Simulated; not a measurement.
# Al2Zn2O8, r2SCAN: a self-consistent calculation at fixed positions

Program: an electronic-structure code (development build), plane waves with its own PAW datasets. The cell is a slab in vacuum. It was generated, and needn't be a real material.

## Input

Lengths are in Å, energies in eV and positions fractional. Keys for the starting density, mixing and convergence are left out.

```yaml
crystal:
  lattice:
    - [8.181589, 0.0, 0.0]
    - [-0.009967, 5.02375, 0.0]
    - [0.0, 0.0, 20.43360704]
  atoms:
    - { symbol: Al, position: [0.064868, 0.954118, 0.55683726] }
    - { symbol: Al, position: [0.561861, 0.38236, 0.50812302] }
    - { symbol: Zn, position: [0.435158, 0.898564, 0.58401862] }
    - { symbol: Zn, position: [0.937938, 0.434755, 0.49250486] }
    - { symbol: O, position: [0.269069, 0.965494, 0.56975477] }
    - { symbol: O, position: [0.744513, 0.430086, 0.50107812] }
    - { symbol: O, position: [0.95303, 0.475952, 0.41598138] }
    - { symbol: O, position: [0.47464, 0.370125, 0.43219085] }
    - { symbol: O, position: [0.972925, 0.713569, 0.52424665] }
    - { symbol: O, position: [0.472399, 0.606712, 0.54643681] }
    - { symbol: O, position: [0.043594, 0.219214, 0.52050802] }
    - { symbol: O, position: [0.543192, 0.119347, 0.54626037] }
kpoints:
  mp_grid: { grid: [3, 4, 1], shift: [0.5, 0.5, 0.0] }
magnetization:
  spin_polarized: false
scf:
  occupations: { method: cold, width: 0.1425 }
  lower_state_search: "off"
hamiltonian:
  pseudopotentials: { kind: paw }
  xc: r2scan
efield:
  axis: 3
  dipole_correction: true
basis:
  ecutwfc: 500
```

## Result

- Free energy: -12254.5457 eV per cell, -1021.2121 eV per atom (its zero depends on the PAW datasets)
- Energy extrapolated to zero smearing: -12254.5357 eV per cell
- Valence electrons: 78
- k-points at the start of the run: 6
- Spin: not polarised

Electrons near each atom are the smooth valence density's integral over a sphere (radii in Å: Al 1.40, Zn 1.40, O 0.95). The spheres may overlap, only waves up to 11 Å⁻¹ are summed, and the values aren't ionic charges.

| Atom | Electrons |
|---|---|
| Al 1 | 5.53 |
| Al 2 | 7.40 |
| Zn 3 | 14.99 |
| Zn 4 | 16.41 |
| O 5 | 6.10 |
| O 6 | 5.94 |
| O 7 | 5.50 |
| O 8 | 5.40 |
| O 9 | 6.01 |
| O 10 | 5.86 |
| O 11 | 6.09 |
| O 12 | 5.93 |

Long-wave Fourier components of the smooth valence density, as its integral over the cell times exp(-iG·r), in electrons:

| h k l | d, Å | Re | Im |
|---|---|---|---|
| 0 0 1 | 20.434 | -73.0 | 8.54 |
| 0 0 2 | 10.217 | 59.2 | -15.4 |
| 1 0 0 | 8.182 | -1.24 | 0.48 |
| 1 0 1 | 7.595 | 5.20 | -8.91 |
| 1 0 -1 | 7.595 | -5.66 | 5.89 |
| 0 0 3 | 6.811 | -40.4 | 19.6 |
| 1 0 2 | 6.386 | -5.11 | 16.9 |
| 1 0 -2 | 6.386 | 13.6 | -8.39 |
| 1 0 3 | 5.235 | 1.06 | -22.2 |
| 1 0 -3 | 5.235 | -20.5 | 6.45 |
| 0 0 4 | 5.108 | 21.2 | -20.6 |
| 0 1 0 | 5.024 | -10.1 | -4.93 |
| 0 1 1 | 4.878 | 4.80 | 16.4 |
| 0 1 -1 | 4.878 | 16.3 | -5.75 |

This state isn't known to be the ground state.
